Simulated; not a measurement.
# FeO3Sr, PBEsol +U: a self-consistent calculation at fixed positions

Program: an electronic-structure code (development build), plane waves with its own PAW datasets. The cell is a known structure type with other elements put in, at an estimated volume. It was generated, and needn't be a real material.

## Input

Lengths are in Å, energies in eV and positions fractional. Keys for the starting density, mixing and convergence are left out.

```yaml
crystal:
  lattice:
    - [3.93377159, 0.0, 0.0]
    - [0.0, 3.93377159, 0.0]
    - [0.0, 0.0, 3.93377159]
  atoms:
    - { symbol: Fe, position: [0.0, 0.0, 0.0], spin: 4.0 }
    - { symbol: O, position: [0.5, 0.0, 0.0] }
    - { symbol: O, position: [0.0, 0.5, 0.0] }
    - { symbol: O, position: [0.0, 0.0, 0.5] }
    - { symbol: Sr, position: [0.5, 0.5, 0.5] }
kpoints:
  mp_grid: { grid: [5, 5, 5], shift: [0.0, 0.0, 0.0] }
magnetization:
  spin_polarized: true
scf:
  occupations: { method: fermi_dirac, width: 0.0639 }
hamiltonian:
  pseudopotentials: { kind: paw }
  xc: pbesol
  hubbard:
    projectors: all-electron-ortho-atomic
    sites: [{ species: Fe, l: d, u_eff: 2.59 }]
basis:
  ecutwfc: 420
```

## Result

- Free energy: -9624.3506 eV per cell, -1924.8701 eV per atom (its zero depends on the PAW datasets)
- Energy extrapolated to zero smearing: -9624.3379 eV per cell
- Valence electrons: 44
- k-points at the start of the run: 10
- Spin: collinear
- Total spin moment of the cell: about 4.0 μB

Electrons near each atom are the smooth valence density's integral over a sphere (radii in Å: Fe 1.40, O 0.95, Sr 1.40). The spheres may overlap, only waves up to 11 Å⁻¹ are summed, and the values aren't ionic charges. The spin moments are the program's own, from other spheres that don't overlap.

| Atom | Electrons | Spin moment, μB |
|---|---|---|
| Fe 1 | 16.19 | 3.35 |
| O 2 | 5.62 | 0.11 |
| O 3 | 5.62 | 0.11 |
| O 4 | 5.62 | 0.11 |
| Sr 5 | 8.03 | 0.01 |

Eigenvalues of the Hubbard occupation matrices (spin up; spin down):

- Fe 1 3d: 0.86 0.86 1.00 1.00 1.00; 0.21 0.21 0.21 0.30 0.30

Long-wave Fourier components of the smooth valence density, as its integral over the cell times exp(-iG·r), in electrons:

| h k l | d, Å | Re | Im |
|---|---|---|---|
| 0 0 1 | 3.934 | 11.6 | 0.00 |
| 0 1 0 | 3.934 | 11.6 | 0.00 |
| 1 0 0 | 3.934 | 11.6 | 0.00 |
| 0 1 1 | 2.782 | 10.6 | 0.00 |
| 0 1 -1 | 2.782 | 10.6 | 0.00 |
| 1 0 1 | 2.782 | 10.6 | 0.00 |
| 1 0 -1 | 2.782 | 10.6 | 0.00 |
| 1 1 0 | 2.782 | 10.6 | 0.00 |
| 1 -1 0 | 2.782 | 10.6 | 0.00 |
| 1 1 1 | 2.271 | -4.31 | 0.00 |
| 1 1 -1 | 2.271 | -4.31 | 0.00 |
| 1 -1 1 | 2.271 | -4.31 | 0.00 |
| 1 -1 -1 | 2.271 | -4.31 | 0.00 |
| 0 0 2 | 1.967 | 19.1 | 0.00 |

This state isn't known to be the ground state.
